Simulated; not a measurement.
# Cl2O8Cu4As2, PBE +U: a self-consistent calculation at fixed positions

Program: an electronic-structure code (development build), plane waves with its own PAW datasets. The cell is strained, with displaced atoms. It was generated, and needn't be a real material.

## Input

Lengths are in Å, energies in eV and positions fractional. Keys for the starting density, mixing and convergence are left out.

```yaml
crystal:
  lattice:
    - [7.025104, -0.131601, 0.072782]
    - [-0.12609, 6.795236, -0.139637]
    - [-0.046259, -0.102594, 5.028001]
  atoms:
    - { symbol: Cl, position: [0.262654, 0.245023, 0.854007] }
    - { symbol: Cl, position: [0.759622, 0.74752, 0.17956] }
    - { symbol: O, position: [0.193049, 0.550388, 0.307035] }
    - { symbol: O, position: [0.794474, 0.040582, 0.684146] }
    - { symbol: O, position: [0.784801, 0.441859, 0.68822] }
    - { symbol: O, position: [0.2068, 0.950446, 0.304992] }
    - { symbol: Cu, position: [0.013974, 0.014064, 0.99237], spin: 1.0 }
    - { symbol: Cu, position: [0.989523, 0.487541, 0.025733], spin: -1.0 }
    - { symbol: O, position: [0.445372, 0.746815, 0.663525] }
    - { symbol: O, position: [0.542081, 0.259103, 0.323497] }
    - { symbol: O, position: [0.048991, 0.749294, 0.782962] }
    - { symbol: O, position: [0.932871, 0.253467, 0.25446] }
    - { symbol: Cu, position: [0.268069, 0.242862, 0.339868], spin: 1.0 }
    - { symbol: Cu, position: [0.729328, 0.756881, 0.657605], spin: -1.0 }
    - { symbol: As, position: [0.244302, 0.755605, 0.517249] }
    - { symbol: As, position: [0.742065, 0.248001, 0.483266] }
kpoints:
  mp_grid: { grid: [3, 3, 4], shift: [0.5, 0.0, 0.5] }
magnetization:
  spin_polarized: true
scf:
  occupations: { method: fermi_dirac, width: 0.0403 }
  lower_state_search: "off"
hamiltonian:
  pseudopotentials: { kind: paw }
  xc: pbe
  hubbard: { projectors: atomic, sites: [{ species: Cu, l: d, u_eff: 6.67 }] }
basis:
  ecutwfc: 420
```

## Result

- Free energy: -42898.3118 eV per cell, -2681.1445 eV per atom (its zero depends on the PAW datasets)
- Energy extrapolated to zero smearing: -42898.3103 eV per cell
- Valence electrons: 168
- k-points at the start of the run: 18
- Spin: collinear
- Total spin moment of the cell: about 0.0 μB

Electrons near each atom are the smooth valence density's integral over a sphere (radii in Å: Cl 1.28, O 0.95, Cu 1.40, As 1.40). The spheres may overlap, only waves up to 11 Å⁻¹ are summed, and the values aren't ionic charges. The spin moments are the program's own, from other spheres that don't overlap.

| Atom | Electrons | Spin moment, μB |
|---|---|---|
| Cl 1 | 6.25 | 0.03 |
| Cl 2 | 6.23 | -0.01 |
| O 3 | 5.70 | 0.00 |
| O 4 | 5.65 | -0.10 |
| O 5 | 5.76 | -0.08 |
| O 6 | 5.69 | 0.13 |
| Cu 7 | 18.34 | 0.56 |
| Cu 8 | 18.33 | -0.59 |
| O 9 | 5.83 | -0.04 |
| O 10 | 5.81 | 0.05 |
| O 11 | 5.58 | 0.01 |
| O 12 | 5.70 | 0.04 |
| Cu 13 | 18.46 | 0.61 |
| Cu 14 | 18.43 | -0.62 |
| As 15 | 16.13 | 0.00 |
| As 16 | 16.48 | 0.00 |

Long-wave Fourier components of the smooth valence density, as its integral over the cell times exp(-iG·r), in electrons:

| h k l | d, Å | Re | Im |
|---|---|---|---|
| 1 0 0 | 7.022 | 36.9 | -0.03 |
| 0 1 0 | 6.787 | 1.89 | -2.88 |
| 0 0 1 | 5.025 | -15.9 | -3.15 |
| 1 -1 0 | 4.974 | 6.15 | -2.60 |
| 1 1 0 | 4.791 | -6.11 | -3.94 |
| 0 1 -1 | 4.120 | 33.6 | -6.69 |
| 1 0 1 | 4.087 | 9.42 | -4.78 |
| 1 0 -1 | 4.086 | 65.3 | 0.68 |
| 0 1 1 | 3.962 | -35.3 | 1.09 |
| 1 -1 1 | 3.589 | 7.36 | 2.71 |
| 1 1 -1 | 3.519 | -14.7 | -8.05 |
| 2 0 0 | 3.511 | -30.1 | -1.39 |
| 1 -1 -1 | 3.483 | 17.5 | -4.01 |
| 1 1 1 | 3.419 | -9.69 | 0.09 |

This state isn't known to be the ground state.
